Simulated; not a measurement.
# Lu6Si2Fe, PBE: a self-consistent calculation at fixed positions

Program: an electronic-structure code (development build), plane waves with its own PAW datasets. The cell is a known structure type with other elements put in, then strained and with its atoms displaced. It was generated, and needn't be a real material.

## Input

Lengths are in Å, energies in eV and positions fractional. Keys for the starting density, mixing and convergence are left out.

```yaml
crystal:
  lattice:
    - [7.465436, 0.001221, 0.009499]
    - [-3.73166, 6.456583, 0.019222]
    - [0.004893, 0.014258, 3.846624]
  atoms:
    - { symbol: Lu, position: [0.615829, 0.98298, 0.490384] }
    - { symbol: Lu, position: [0.388995, 0.382573, 0.469401] }
    - { symbol: Lu, position: [0.002205, 0.615349, 0.527336] }
    - { symbol: Si, position: [0.325745, 0.673004, 0.990428] }
    - { symbol: Si, position: [0.681683, 0.333804, 0.97916] }
    - { symbol: Lu, position: [0.253982, 0.012869, 0.007066] }
    - { symbol: Lu, position: [0.759609, 0.769067, 0.004182] }
    - { symbol: Lu, position: [0.998065, 0.235398, 0.994093] }
    - { symbol: Fe, position: [0.002634, 0.984962, 0.50311] }
kpoints:
  mp_grid: { grid: [3, 3, 5], shift: [0.5, 0.0, 0.0] }
magnetization:
  spin_polarized: false
scf:
  occupations: { method: fermi_dirac }
  lower_state_search: "off"
hamiltonian:
  pseudopotentials: { kind: paw }
  xc: pbe
basis:
  ecutwfc: 420
```

## Result

- Free energy: -94148.9164 eV per cell, -10460.9907 eV per atom (its zero depends on the PAW datasets)
- Energy extrapolated to zero smearing: -94148.8033 eV per cell
- Valence electrons: 174
- k-points at the start of the run: 23
- Spin: not polarised

Electrons near each atom are the smooth valence density's integral over a sphere (radii in Å: Lu 1.40, Si 1.40, Fe 1.40). The spheres may overlap, only waves up to 11 Å⁻¹ are summed, and the values aren't ionic charges.

| Atom | Electrons |
|---|---|
| Lu 1 | 22.99 |
| Lu 2 | 22.94 |
| Lu 3 | 22.99 |
| Si 4 | 3.39 |
| Si 5 | 3.37 |
| Lu 6 | 23.20 |
| Lu 7 | 23.23 |
| Lu 8 | 23.17 |
| Fe 9 | 16.17 |

Long-wave Fourier components of the smooth valence density, as its integral over the cell times exp(-iG·r), in electrons:

| h k l | d, Å | Re | Im |
|---|---|---|---|
| 1 0 0 | 6.464 | 24.0 | 0.27 |
| 1 -1 0 | 6.462 | 27.1 | 0.77 |
| 0 1 0 | 6.457 | 28.0 | 1.79 |
| 0 0 1 | 3.846 | -8.45 | -1.56 |
| 2 -1 0 | 3.733 | -31.3 | -7.19 |
| 1 1 0 | 3.730 | -29.7 | 9.18 |
| 1 -2 0 | 3.729 | -19.0 | 10.8 |
| 0 1 1 | 3.315 | 13.8 | -6.02 |
| 1 0 1 | 3.314 | 12.7 | 7.42 |
| 1 -1 -1 | 3.308 | 13.3 | 6.87 |
| 1 -1 1 | 3.303 | 16.1 | -4.09 |
| 1 0 -1 | 3.297 | 16.5 | -7.29 |
| 0 1 -1 | 3.294 | 20.0 | -2.89 |
| 2 0 0 | 3.232 | 15.6 | 2.54 |

This state isn't known to be the ground state.
